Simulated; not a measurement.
# HfNi2Sn, LDA: a self-consistent calculation at fixed positions

Program: an electronic-structure code (development build), plane waves with its own PAW datasets. The cell is strained, with displaced atoms. It was generated, and needn't be a real material.

## Input

Lengths are in Å, energies in eV and positions fractional. Keys for the starting density, mixing and convergence are left out.

```yaml
crystal:
  lattice:
    - [0.06512, 3.177472, 3.165813]
    - [3.188528, 0.045091, 3.185842]
    - [3.19547, 3.204442, 0.038149]
  atoms:
    - { symbol: Hf, position: [0.497052, 0.53023, 0.46665] }
    - { symbol: Ni, position: [0.274824, 0.259642, 0.245094] }
    - { symbol: Ni, position: [0.749197, 0.701846, 0.809254] }
    - { symbol: Sn, position: [0.023796, 0.983621, 0.004687] }
kpoints:
  mp_grid: { grid: [5, 5, 5], shift: [0.5, 0.0, 0.5] }
magnetization:
  spin_polarized: false
scf:
  occupations: { method: fermi_dirac, width: 0.0298 }
  lower_state_search: "off"
hamiltonian:
  pseudopotentials: { kind: paw }
  xc: lda
basis:
  ecutwfc: 420
```

## Result

- Free energy: -32904.8106 eV per cell, -8226.2027 eV per atom (its zero depends on the PAW datasets)
- Energy extrapolated to zero smearing: -32904.8061 eV per cell
- Valence electrons: 76
- k-points at the start of the run: 63
- Spin: not polarised

Electrons near each atom are the smooth valence density's integral over a sphere (radii in Å: Hf 1.40, Ni 1.38, Sn 1.40). The spheres may overlap, only waves up to 11 Å⁻¹ are summed, and the values aren't ionic charges.

| Atom | Electrons |
|---|---|
| Hf 1 | 24.09 |
| Ni 2 | 17.78 |
| Ni 3 | 17.85 |
| Sn 4 | 12.50 |

Long-wave Fourier components of the smooth valence density, as the integral over the cell of the density times exp(-iG·r), in electrons:

| h k l | d, Å | Re | Im |
|---|---|---|---|
| 1 1 1 | 3.708 | -8.25 | -1.71 |
| 0 0 1 | 3.648 | -3.67 | -5.37 |
| 0 1 0 | 3.638 | -15.0 | 4.02 |
| 1 0 0 | 3.607 | -12.4 | -1.60 |
| 1 0 1 | 3.168 | -1.05 | 9.40 |
| 0 1 1 | 3.158 | -1.49 | 2.39 |
| 1 1 0 | 3.156 | -0.79 | -4.73 |
| 1 1 2 | 2.263 | 41.2 | -3.95 |
| 1 2 1 | 2.253 | 42.0 | -2.01 |
| 2 1 1 | 2.242 | 41.7 | -5.09 |
| 0 1 -1 | 2.230 | 38.7 | 1.61 |
| 1 0 -1 | 2.212 | 40.8 | -1.18 |
| 1 -1 0 | 2.212 | 41.1 | -3.09 |
| 1 2 2 | 1.928 | -7.41 | -0.53 |

This state isn't known to be the ground state. Spin polarisation was switched off, and a magnetic state may lie much lower.
